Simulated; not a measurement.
# O2NNa, PBE: a self-consistent calculation at fixed positions

Program: an electronic-structure code (development build), plane waves with its own PAW datasets. The cell is a crystal's, with a point defect. It was generated, and needn't be a real material.

## Input

Lengths are in Å, energies in eV and positions fractional. Keys for the starting density, mixing and convergence are left out.

```yaml
crystal:
  lattice:
    - [-1.789183, 2.759725, 2.590877]
    - [3.550116, -0.024194, 0.006279]
    - [1.751754, 2.706024, -2.559652]
  atoms:
    - { symbol: O, position: [0.175697, 0.223655, 0.762407] }
    - { symbol: "N", position: [0.764482, 0.815948, 0.150573] }
    - { symbol: O, position: [0.061321, 0.969546, 0.093168] }
    - { symbol: Na, position: [0.552372, 0.002376, 0.520589] }
kpoints:
  mp_grid: { grid: [5, 6, 5], shift: [0.0, 0.0, 0.0] }
magnetization:
  spin_polarized: false
scf:
  occupations: { method: fermi_dirac }
  lower_state_search: "off"
hamiltonian:
  pseudopotentials: { kind: paw }
  xc: pbe
basis:
  ecutwfc: 420
```

## Result

- Free energy: -2999.3271 eV per cell, -749.8318 eV per atom (its zero depends on the PAW datasets)
- Energy extrapolated to zero smearing: -2999.3259 eV per cell
- Valence electrons: 26
- k-points at the start of the run: 76
- Spin: not polarised

Electrons near each atom are the smooth valence density's integral over a sphere (radii in Å: O 0.95, N 1.02, Na 1.40). The spheres may overlap, only waves up to 11 Å⁻¹ are summed, and the values aren't ionic charges.

| Atom | Electrons |
|---|---|
| O 1 | 5.94 |
| N 2 | 5.84 |
| O 3 | 6.54 |
| Na 4 | 8.41 |

Long-wave Fourier components of the smooth valence density, as the integral over the cell of the density times exp(-iG·r), in electrons:

| h k l | d, Å | Re | Im |
|---|---|---|---|
| 1 0 0 | 3.772 | -0.13 | 0.02 |
| 0 0 1 | 3.729 | -0.82 | 0.25 |
| 1 -1 0 | 2.996 | 4.48 | 2.17 |
| 0 1 1 | 2.958 | 4.93 | 0.45 |
| 0 1 0 | 2.929 | 12.6 | -0.51 |
| 1 -1 -1 | 2.919 | 13.1 | -1.97 |
| 1 0 1 | 2.732 | 14.1 | -2.98 |
| 1 0 -1 | 2.578 | 3.99 | -0.66 |
| 2 -1 0 | 2.013 | 7.27 | -5.69 |
| 1 -1 1 | 2.003 | 6.64 | -3.15 |
| 1 1 1 | 1.993 | 7.87 | -4.82 |
| 0 1 2 | 1.977 | 7.96 | -2.22 |
| 2 -1 -1 | 1.957 | -5.84 | 0.04 |
| 1 1 0 | 1.953 | -6.35 | 0.42 |

This state isn't known to be the ground state.
